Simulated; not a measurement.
# La4Ni4Pb2, r2SCAN: a self-consistent calculation at fixed positions

Program: an electronic-structure code (development build), plane waves with its own PAW datasets. The cell is a known structure type with other elements put in, then strained and with its atoms displaced. It was generated, and needn't be a real material.

## Input

Lengths are in Å, energies in eV and positions fractional. Keys for the starting density, mixing and convergence are left out.

```yaml
crystal:
  lattice:
    - [7.821453, 0.063544, -0.064683]
    - [0.063544, 8.097456, 0.030179]
    - [-0.031615, 0.01475, 3.654477]
  atoms:
    - { symbol: La, position: [0.178802, 0.681088, 0.508318] }
    - { symbol: La, position: [0.323242, 0.177734, 0.547479] }
    - { symbol: La, position: [0.826798, 0.324217, 0.50565] }
    - { symbol: La, position: [0.671184, 0.824309, 0.496641] }
    - { symbol: Ni, position: [0.377176, 0.886923, 0.987854] }
    - { symbol: Ni, position: [0.124083, 0.369126, 0.017361] }
    - { symbol: Ni, position: [0.625584, 0.121722, 0.001564] }
    - { symbol: Ni, position: [0.888815, 0.62288, 0.018519] }
    - { symbol: Pb, position: [0.017689, 0.006823, 0.00374] }
    - { symbol: Pb, position: [0.501735, 0.491971, 0.992685] }
kpoints:
  mp_grid: { grid: [3, 3, 5], shift: [0.5, 0.0, 0.0] }
magnetization:
  spin_polarized: false
scf:
  occupations: { method: fermi_dirac, width: 0.0108 }
  lower_state_search: "off"
hamiltonian:
  pseudopotentials: { kind: paw }
  xc: r2scan
basis:
  ecutwfc: 500
```

## Result

- Free energy: -72285.5433 eV per cell, -7228.5543 eV per atom (its zero depends on the PAW datasets)
- Energy extrapolated to zero smearing: -72285.5410 eV per cell
- Valence electrons: 144
- k-points at the start of the run: 23
- Spin: not polarised

Electrons near each atom are the smooth valence density's integral over a sphere (radii in Å: La 1.40, Ni 1.38, Pb 1.40). The spheres may overlap, only waves up to 11 Å⁻¹ are summed, and the values aren't ionic charges.

| Atom | Electrons |
|---|---|
| La 1 | 8.27 |
| La 2 | 8.31 |
| La 3 | 8.27 |
| La 4 | 8.26 |
| Ni 5 | 17.57 |
| Ni 6 | 17.54 |
| Ni 7 | 17.52 |
| Ni 8 | 17.50 |
| Pb 9 | 12.15 |
| Pb 10 | 12.15 |

Long-wave Fourier components of the smooth valence density, as its integral over the cell times exp(-iG·r), in electrons:

| h k l | d, Å | Re | Im |
|---|---|---|---|
| 0 1 0 | 8.097 | 1.62 | -2.41 |
| 1 0 0 | 7.820 | 0.67 | -2.38 |
| 1 1 0 | 5.670 | -18.2 | -1.25 |
| 1 -1 0 | 5.580 | -17.8 | -1.79 |
| 0 2 0 | 4.048 | 6.75 | 0.29 |
| 2 0 0 | 3.910 | 8.24 | -2.51 |
| 0 0 1 | 3.654 | 56.3 | -0.20 |
| 1 2 0 | 3.619 | 23.1 | -3.02 |
| 1 -2 0 | 3.572 | -28.3 | 1.98 |
| 2 1 0 | 3.543 | -27.7 | -0.76 |
| 2 -1 0 | 3.499 | 24.0 | -3.09 |
| 0 1 1 | 3.341 | 1.78 | 0.71 |
| 1 0 -1 | 3.332 | -1.58 | 2.55 |
| 0 1 -1 | 3.321 | 0.80 | -4.90 |

This state isn't known to be the ground state.
